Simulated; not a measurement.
# N4H8NiZr2, a composed functional: a self-consistent calculation at fixed positions

Program: an electronic-structure code (development build), plane waves with its own PAW datasets. The cell is a known structure type with other elements put in, at an estimated volume. It was generated, and needn't be a real material.

## Input

Lengths are in Å, energies in eV and positions fractional. Keys for the starting density, mixing and convergence are left out.

```yaml
crystal:
  lattice:
    - [4.31300015, 3.80475069, 0.0]
    - [4.31300015, -3.80475069, 0.0]
    - [1.08912738, 0.0, -3.92727134]
  atoms:
    - { symbol: "N", position: [0.2477, 0.8489, 0.6113] }
    - { symbol: "N", position: [0.1511, 0.7523, 0.3887] }
    - { symbol: "N", position: [0.7523, 0.1511, 0.3887] }
    - { symbol: "N", position: [0.8489, 0.2477, 0.6113] }
    - { symbol: H, position: [0.33, 0.988, 0.48] }
    - { symbol: H, position: [0.012, 0.67, 0.52] }
    - { symbol: H, position: [0.67, 0.012, 0.52] }
    - { symbol: H, position: [0.988, 0.33, 0.48] }
    - { symbol: Ni, position: [0.0, 0.0, 0.0] }
    - { symbol: Zr, position: [0.283, 0.283, 0.0] }
    - { symbol: Zr, position: [0.717, 0.717, 0.0] }
    - { symbol: H, position: [0.367, 0.729, 0.703] }
    - { symbol: H, position: [0.271, 0.633, 0.297] }
    - { symbol: H, position: [0.633, 0.271, 0.297] }
    - { symbol: H, position: [0.729, 0.367, 0.703] }
kpoints:
  mp_grid: { grid: [3, 3, 5], shift: [0.5, 0.5, 0.5] }
magnetization:
  spin_polarized: false
scf:
  occupations: { method: fermi_dirac, width: 0.0658 }
  lower_state_search: "off"
hamiltonian:
  pseudopotentials: { kind: paw }
  xc:
    exchange: { pbe: { weight: 1.0, kappa: 0.5, mu: 0.1508 } }
    correlation: lyp
basis:
  ecutwfc: 420
```

## Result

- Free energy: -15707.7200 eV per cell, -1047.1813 eV per atom (its zero depends on the PAW datasets)
- Energy extrapolated to zero smearing: -15707.6701 eV per cell
- Valence electrons: 70
- k-points at the start of the run: 16
- Spin: not polarised

Electrons near each atom are the smooth valence density's integral over a sphere (radii in Å: N 1.02, H 0.66, Ni 1.38, Zr 1.40). The spheres may overlap, only waves up to 11 Å⁻¹ are summed, and the values aren't ionic charges.

| Atom | Electrons |
|---|---|
| N 1 | 5.68 |
| N 2 | 5.68 |
| N 3 | 5.68 |
| N 4 | 5.68 |
| H 5 | 1.05 |
| H 6 | 1.05 |
| H 7 | 1.05 |
| H 8 | 1.05 |
| Ni 9 | 17.96 |
| Zr 10 | 10.02 |
| Zr 11 | 10.02 |
| H 12 | 1.05 |
| H 13 | 1.05 |
| H 14 | 1.05 |
| H 15 | 1.05 |

Long-wave Fourier components of the smooth valence density, as its integral over the cell times exp(-iG·r), in electrons:

| h k l | d, Å | Re | Im |
|---|---|---|---|
| 0 1 0 | 5.613 | 17.3 | 0.00 |
| 1 0 0 | 5.613 | 17.3 | 0.00 |
| 1 1 0 | 4.156 | 15.2 | 0.00 |
| 0 0 1 | 3.927 | 15.0 | 0.00 |
| 1 -1 0 | 3.805 | 14.3 | 0.00 |
| 0 1 1 | 3.531 | 8.51 | 0.00 |
| 1 0 1 | 3.531 | 8.51 | 0.00 |
| 1 1 1 | 3.334 | 0.21 | 0.00 |
| 0 1 -1 | 2.975 | 7.55 | 0.00 |
| 1 0 -1 | 2.975 | 7.55 | 0.00 |
| 0 2 0 | 2.806 | -5.65 | 0.00 |
| 2 0 0 | 2.806 | -5.65 | 0.00 |
| 1 -1 1 | 2.733 | 32.6 | 0.00 |
| 1 -1 -1 | 2.733 | 32.6 | 0.00 |

This state isn't known to be the ground state.
